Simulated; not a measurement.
# CuFe2Sb3, LDA +U with spin-orbit coupling: a self-consistent calculation at fixed positions

Program: an electronic-structure code (development build), plane waves with its own PAW datasets. The cell is a known structure type with other elements put in, at an estimated volume. It was generated, and needn't be a real material.

## Input

Lengths are in Å, energies in eV and positions fractional. Keys for the starting density, mixing and convergence are left out.

```yaml
crystal:
  lattice:
    - [3.873764, 0.0, 0.0]
    - [0.0, 3.873764, 0.0]
    - [0.0, 0.0, 8.550023]
  atoms:
    - { symbol: Cu, position: [0.0, 0.0, 0.0], spin: 1, spin_axis: [-0.05168, 0.62834, 0.77622] }
    - { symbol: Fe, position: [0.0, 0.5, 0.7365], spin: 4, spin_axis: [-0.05168, 0.62834, 0.77622] }
    - { symbol: Fe, position: [0.5, 0.0, 0.2635], spin: 4, spin_axis: [-0.05168, 0.62834, 0.77622] }
    - { symbol: Sb, position: [0.5, 0.5, 0.0] }
    - { symbol: Sb, position: [0.0, 0.5, 0.3835] }
    - { symbol: Sb, position: [0.5, 0.0, 0.6165] }
kpoints:
  mp_grid: { grid: [5, 5, 2], shift: [0.0, 0.0, 0.5] }
magnetization:
  noncollinear: true
  spin_orbit: true
scf:
  occupations: { method: fermi_dirac }
hamiltonian:
  pseudopotentials: { kind: paw_fr }
  xc: lda
  hubbard:
    projectors: all-electron-ortho-atomic
    sites:
      - { species: Cu, l: d, u: 7.45, j: 0.6 }
      - { species: Fe, l: d, u: 4.65, j: 0.43 }
basis:
  ecutwfc: 420
```

## Result

- Free energy: -34403.2846 eV per cell, -5733.8808 eV per atom (its zero depends on the PAW datasets)
- Energy extrapolated to zero smearing: -34403.2392 eV per cell
- Valence electrons: 96
- k-points at the start of the run: 50
- Spin: spinor wavefunctions
- Total spin moment of the cell: about (-2.3, 2.4, 4.5) μB

Electrons near each atom are the smooth valence density's integral over a sphere (radii in Å: Cu 1.40, Fe 1.40, Sb 1.40). The spheres may overlap, only waves up to 11 Å⁻¹ are summed, and the values aren't ionic charges. The spin moments are the program's own, under a smooth weight round each atom that overlaps its neighbours', so an atom can show some of a neighbour's spin and they needn't add up to the total.

| Atom | Electrons | Spin moment (x, y, z), μB |
|---|---|---|
| Cu 1 | 18.48 | 0.00, 0.00, -0.01 |
| Fe 2 | 15.16 | -1.10, 1.18, 2.22 |
| Fe 3 | 15.16 | -1.13, 1.16, 2.21 |
| Sb 4 | 13.10 | 0.01, -0.01, -0.03 |
| Sb 5 | 13.03 | 0.02, -0.03, -0.05 |
| Sb 6 | 13.03 | 0.02, -0.03, -0.05 |

Eigenvalues of the Hubbard occupation matrices (spin and orbital together):

- Cu 1 3d: 0.97 0.97 0.99 0.99 0.99 0.99 0.99 0.99 0.99 0.99
- Fe 2 3d: 0.04 0.06 0.08 0.76 0.90 0.96 0.97 0.97 0.98 0.99
- Fe 3 3d: 0.04 0.06 0.08 0.76 0.90 0.96 0.97 0.97 0.98 0.99

Long-wave Fourier components of the smooth valence density, as its integral over the cell times exp(-iG·r), in electrons:

| h k l | d, Å | Re | Im |
|---|---|---|---|
| 0 0 1 | 8.550 | 9.00 | 0.00 |
| 0 0 2 | 4.275 | 3.89 | 0.00 |
| 0 1 0 | 3.874 | 5.49 | 0.00 |
| 1 0 0 | 3.874 | 5.49 | 0.00 |
| 0 1 1 | 3.529 | 5.58 | -11.3 |
| 0 1 -1 | 3.529 | 5.59 | 11.3 |
| 1 0 1 | 3.529 | 5.59 | 11.3 |
| 1 0 -1 | 3.529 | 5.58 | -11.3 |
| 0 1 2 | 2.871 | 5.78 | -13.2 |
| 0 1 -2 | 2.871 | 5.77 | 13.2 |
| 1 0 2 | 2.871 | 5.77 | 13.2 |
| 1 0 -2 | 2.871 | 5.78 | -13.2 |
| 0 0 3 | 2.850 | 38.3 | 0.00 |
| 1 1 0 | 2.739 | -15.8 | -0.02 |

This state isn't known to be the ground state.
